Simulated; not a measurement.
# P2Tl2Ta8, a composed functional +U: a self-consistent calculation at fixed positions

Program: an electronic-structure code (development build), plane waves with its own PAW datasets. The cell is a known structure type with other elements put in, then strained and with its atoms displaced. It was generated, and needn't be a real material.

## Input

Lengths are in Å, energies in eV and positions fractional. Keys for the starting density, mixing and convergence are left out.

```yaml
crystal:
  lattice:
    - [6.690436, 0.06733, 0.00501]
    - [0.06733, 6.535963, 0.020075]
    - [0.004091, 0.016393, 5.299708]
  atoms:
    - { symbol: P, position: [0.465224, 0.523316, 0.239914] }
    - { symbol: P, position: [0.515701, 0.501829, 0.754146] }
    - { symbol: Tl, position: [0.016883, 0.013021, 0.255058] }
    - { symbol: Tl, position: [0.998805, 0.961438, 0.734157] }
    - { symbol: Ta, position: [0.18106, 0.682155, 0.050432] }
    - { symbol: Ta, position: [0.339127, 0.195347, 0.015942] }
    - { symbol: Ta, position: [0.81328, 0.369637, 0.021759] }
    - { symbol: Ta, position: [0.670825, 0.814121, 0.983236] }
    - { symbol: Ta, position: [0.133941, 0.329744, 0.50503] }
    - { symbol: Ta, position: [0.344338, 0.850061, 0.52103] }
    - { symbol: Ta, position: [0.840039, 0.651563, 0.447568] }
    - { symbol: Ta, position: [0.68789, 0.167603, 0.51057] }
kpoints:
  mp_grid: { grid: [3, 3, 4], shift: [0.5, 0.0, 0.5] }
magnetization:
  spin_polarized: false
scf:
  occupations: { method: methfessel_paxton, width: 0.0227 }
  lower_state_search: "off"
hamiltonian:
  pseudopotentials: { kind: paw }
  xc: { exchange: slater, correlation: lyp }
  hubbard:
    projectors: all-electron-ortho-atomic
    sites: [{ species: Ta, l: d, u_eff: 2.6 }]
basis:
  ecutwfc: 420
```

## Result

- Free energy: -100148.3424 eV per cell, -8345.6952 eV per atom (its zero depends on the PAW datasets)
- Energy extrapolated to zero smearing: -100148.3423 eV per cell
- Valence electrons: 140
- k-points at the start of the run: 18
- Spin: not polarised

Electrons near each atom are the smooth valence density's integral over a sphere (radii in Å: P 1.39, Tl 1.40, Ta 1.40). The spheres may overlap, only waves up to 11 Å⁻¹ are summed, and the values aren't ionic charges.

| Atom | Electrons |
|---|---|
| P 1 | 4.90 |
| P 2 | 4.74 |
| Tl 3 | 12.10 |
| Tl 4 | 12.03 |
| Ta 5 | 11.24 |
| Ta 6 | 10.98 |
| Ta 7 | 11.04 |
| Ta 8 | 11.06 |
| Ta 9 | 11.07 |
| Ta 10 | 11.06 |
| Ta 11 | 11.12 |
| Ta 12 | 11.02 |

Eigenvalues of the Hubbard occupation matrices (for one spin):

- Ta 5 5d: 0.32 0.39 0.41 0.45 0.52
- Ta 6 5d: 0.33 0.34 0.41 0.45 0.51
- Ta 7 5d: 0.30 0.34 0.43 0.44 0.50
- Ta 8 5d: 0.33 0.35 0.39 0.46 0.50
- Ta 9 5d: 0.31 0.37 0.41 0.45 0.49
- Ta 10 5d: 0.32 0.36 0.39 0.45 0.52
- Ta 11 5d: 0.30 0.37 0.40 0.42 0.53
- Ta 12 5d: 0.32 0.37 0.39 0.46 0.48

Long-wave Fourier components of the smooth valence density, as its integral over the cell times exp(-iG·r), in electrons:

| h k l | d, Å | Re | Im |
|---|---|---|---|
| 1 0 0 | 6.689 | 15.2 | 1.09 |
| 0 1 0 | 6.535 | 10.2 | 2.81 |
| 0 0 1 | 5.300 | -1.07 | -5.58 |
| 1 1 0 | 4.723 | 7.04 | -4.04 |
| 1 -1 0 | 4.628 | 6.39 | -4.00 |
| 1 0 1 | 4.157 | -7.50 | -4.57 |
| 1 0 -1 | 4.151 | -3.72 | 3.23 |
| 0 1 1 | 4.129 | -5.34 | 6.73 |
| 0 1 -1 | 4.104 | -4.53 | -1.80 |
| 1 1 1 | 3.535 | -1.99 | 3.44 |
| 1 1 -1 | 3.516 | 0.91 | 1.96 |
| 1 -1 -1 | 3.492 | 5.68 | -4.68 |
| 1 -1 1 | 3.480 | 2.71 | -2.74 |
| 2 0 0 | 3.345 | -9.84 | 0.09 |

This state isn't known to be the ground state.
